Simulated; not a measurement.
# Li2ZrCoO6, LDA: a self-consistent calculation at fixed positions

Program: an electronic-structure code (development build), plane waves with its own PAW datasets. The cell is a known structure type with other elements put in, at an estimated volume. It was generated, and needn't be a real material.

## Input

Lengths are in Å, energies in eV and positions fractional. Keys for the starting density, mixing and convergence are left out.

```yaml
crystal:
  lattice:
    - [4.843576, 0.0, 0.0]
    - [-2.421788, 4.194666, 0.0]
    - [-2.421788, 1.398222, 4.322573]
  atoms:
    - { symbol: Li, position: [0.29, 0.71, 0.87] }
    - { symbol: Li, position: [0.76, 0.24, 0.28] }
    - { symbol: Zr, position: [0.993, 0.007, 0.979] }
    - { symbol: Co, position: [0.5, 0.5, 0.5] }
    - { symbol: O, position: [0.126, 0.278, 0.231] }
    - { symbol: O, position: [0.722, 0.617, 0.231] }
    - { symbol: O, position: [0.383, 0.874, 0.231] }
    - { symbol: O, position: [0.228, 0.386, 0.728] }
    - { symbol: O, position: [0.614, 0.114, 0.728] }
    - { symbol: O, position: [0.886, 0.772, 0.728] }
kpoints:
  mp_grid: { grid: [5, 5, 4], shift: [0.5, 0.5, 0.0] }
magnetization:
  spin_polarized: false
scf:
  occupations: { method: fermi_dirac, width: 0.0743 }
  lower_state_search: "off"
hamiltonian:
  pseudopotentials: { kind: paw }
  xc: lda
basis:
  ecutwfc: 420
```

## Result

- Free energy: -12875.1376 eV per cell, -1287.5138 eV per atom (its zero depends on the PAW datasets)
- Energy extrapolated to zero smearing: -12875.0548 eV per cell
- Valence electrons: 71
- k-points at the start of the run: 51
- Spin: not polarised

Electrons near each atom are the smooth valence density's integral over a sphere (radii in Å: Li 1.40, Zr 1.40, Co 1.39, O 0.95). The spheres may overlap, only waves up to 11 Å⁻¹ are summed, and the values aren't ionic charges.

| Atom | Electrons |
|---|---|
| Li 1 | 4.39 |
| Li 2 | 4.35 |
| Zr 3 | 12.08 |
| Co 4 | 18.13 |
| O 5 | 5.69 |
| O 6 | 5.69 |
| O 7 | 5.69 |
| O 8 | 5.73 |
| O 9 | 5.73 |
| O 10 | 5.73 |

Long-wave Fourier components of the smooth valence density, as its integral over the cell times exp(-iG·r), in electrons:

| h k l | d, Å | Re | Im |
|---|---|---|---|
| 0 0 1 | 4.323 | -5.29 | 0.46 |
| 0 1 0 | 3.991 | -6.91 | 0.00 |
| 1 0 0 | 3.991 | -6.91 | 0.00 |
| 1 -1 -1 | 3.991 | -6.91 | 0.00 |
| 1 -1 0 | 3.522 | 19.6 | 4.00 |
| 0 1 1 | 3.522 | 19.6 | 4.00 |
| 1 0 -1 | 3.522 | 19.6 | -4.00 |
| 0 1 -1 | 2.565 | 15.7 | 0.03 |
| 1 0 1 | 2.565 | 15.7 | -0.03 |
| 1 -1 -2 | 2.565 | 15.7 | 0.03 |
| 1 1 0 | 2.422 | 8.12 | 0.25 |
| 1 -2 -1 | 2.422 | 8.12 | 0.24 |
| 2 -1 -1 | 2.422 | 8.12 | -0.25 |
| 0 1 2 | 2.206 | -7.19 | 1.70 |

This state isn't known to be the ground state.
